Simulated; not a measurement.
# BRh3La, a composed functional: a self-consistent calculation at fixed positions

Program: an electronic-structure code (development build), plane waves with its own PAW datasets. The cell is a known structure type with other elements put in, at an estimated volume. It was generated, and needn't be a real material.

## Input

Lengths are in Å, energies in eV and positions fractional. Keys for the starting density, mixing and convergence are left out.

```yaml
crystal:
  lattice:
    - [4.348234, 0.0, 0.0]
    - [0.0, 4.348234, 0.0]
    - [0.0, 0.0, 4.348234]
  atoms:
    - { symbol: B, position: [0.5, 0.5, 0.5] }
    - { symbol: Rh, position: [0.0, 0.5, 0.5] }
    - { symbol: Rh, position: [0.5, 0.0, 0.5] }
    - { symbol: Rh, position: [0.5, 0.5, 0.0] }
    - { symbol: La, position: [0.0, 0.0, 0.0] }
kpoints:
  mp_grid: { grid: [3, 3, 3], shift: [0, 0, 0] }
magnetization:
  spin_polarized: false
scf:
  occupations: { method: fermi_dirac }
hamiltonian:
  pseudopotentials: { kind: paw }
  xc: { preset: r2scan0, exx: 0.345 }
basis:
  ecutwfc: 500
```

## Result

The hybrid ran on the mesh above. Its free energy and density were then corrected to a 4×4×4 mesh, by adding the change that an r2SCAN run showed between the two meshes.

- Free energy: -25664.6814 eV per cell, -5132.9363 eV per atom (its zero depends on the PAW datasets)
- Valence electrons: 65
- k-points at the start of the run: 4
- Spin: not polarised

Electrons near each atom are the smooth valence density's integral over a sphere (radii in Å: B 1.15, Rh 1.40, La 1.40). The spheres may overlap, only waves up to 11 Å⁻¹ are summed, and the values aren't ionic charges.

| Atom | Electrons |
|---|---|
| B 1 | 3.02 |
| Rh 2 | 16.38 |
| Rh 3 | 16.38 |
| Rh 4 | 16.38 |
| La 5 | 8.18 |

Long-wave Fourier components of the smooth valence density, as its integral over the cell times exp(-iG·r), in electrons:

| h k l | d, Å | Re | Im |
|---|---|---|---|
| 0 0 1 | 4.348 | -9.10 | 0.00 |
| 0 1 0 | 4.348 | -9.10 | 0.00 |
| 1 0 0 | 4.348 | -9.10 | 0.00 |
| 0 1 1 | 3.075 | -5.57 | 0.00 |
| 0 1 -1 | 3.075 | -5.57 | 0.00 |
| 1 0 1 | 3.075 | -5.57 | 0.00 |
| 1 0 -1 | 3.075 | -5.57 | 0.00 |
| 1 1 0 | 3.075 | -5.57 | 0.00 |
| 1 -1 0 | 3.075 | -5.57 | 0.00 |
| 1 1 1 | 2.510 | 28.9 | 0.00 |
| 1 1 -1 | 2.510 | 28.9 | 0.00 |
| 1 -1 1 | 2.510 | 28.9 | 0.00 |
| 1 -1 -1 | 2.510 | 28.9 | 0.00 |
| 0 0 2 | 2.174 | 25.0 | 0.00 |

This state isn't known to be the ground state.
